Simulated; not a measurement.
# Pb2SrAl2, PBE0 with spin-orbit coupling: a self-consistent calculation at fixed positions

Program: an electronic-structure code (development build), plane waves with its own PAW datasets. The cell is strained, with displaced atoms. It was generated, and needn't be a real material.

## Input

Lengths are in Å, energies in eV and positions fractional. Keys for the starting density, mixing and convergence are left out.

```yaml
crystal:
  lattice:
    - [-0.013989, 4.451305, 0.005949]
    - [4.464353, -0.013989, -0.000842]
    - [2.226238, 2.211195, -5.606199]
  atoms:
    - { symbol: Pb, position: [0.383587, 0.402516, 0.23439] }
    - { symbol: Pb, position: [0.582426, 0.646979, 0.735193] }
    - { symbol: Sr, position: [0.047536, 0.985402, 0.00302] }
    - { symbol: Al, position: [0.740062, 0.265193, 0.523186] }
    - { symbol: Al, position: [0.270113, 0.73887, 0.503716] }
kpoints:
  mp_grid: { grid: [3, 3, 2], shift: [0, 0, 0] }
magnetization:
  noncollinear: true
  spin_orbit: true
scf:
  occupations: { method: fermi_dirac }
hamiltonian:
  pseudopotentials: { kind: paw_fr }
  xc: pbe0
basis:
  ecutwfc: 420
```

## Result

The hybrid ran on the mesh above. Its free energy and density were then corrected to a 4×4×3 mesh, by adding the change that a PBE run showed between the two meshes.

- Free energy: -28454.9115 eV per cell, -5690.9823 eV per atom (its zero depends on the PAW datasets)
- Valence electrons: 44
- k-points at the start of the run: 10
- Spin: spinor wavefunctions, with every site's spin moment under 0.01 μB

Electrons near each atom are the smooth valence density's integral over a sphere (radii in Å: Pb 1.40, Sr 1.40, Al 1.40). The spheres may overlap, only waves up to 11 Å⁻¹ are summed, and the values aren't ionic charges.

| Atom | Electrons |
|---|---|
| Pb 1 | 12.44 |
| Pb 2 | 12.63 |
| Sr 3 | 8.10 |
| Al 4 | 2.26 |
| Al 5 | 2.37 |

Long-wave Fourier components of the smooth valence density, as its integral over the cell times exp(-iG·r), in electrons:

| h k l | d, Å | Re | Im |
|---|---|---|---|
| 0 0 1 | 5.609 | 3.86 | 0.17 |
| 0 1 1 | 4.148 | -7.07 | 1.27 |
| 0 1 0 | 4.147 | -7.96 | 2.77 |
| 1 0 0 | 4.141 | -10.1 | -3.60 |
| 1 0 1 | 4.134 | -5.28 | -4.31 |
| 1 -1 0 | 3.162 | 18.5 | 2.22 |
| 1 1 1 | 3.142 | 19.1 | -0.20 |
| 0 1 2 | 2.867 | 14.4 | 0.64 |
| 1 0 -1 | 2.867 | 12.7 | -1.10 |
| 0 1 -1 | 2.866 | 13.9 | -1.99 |
| 1 0 2 | 2.859 | 15.1 | 1.97 |
| 0 0 2 | 2.804 | -9.05 | -2.98 |
| 1 -1 -1 | 2.757 | 6.34 | -1.15 |
| 1 -1 1 | 2.752 | 2.52 | -2.38 |

This state isn't known to be the ground state.
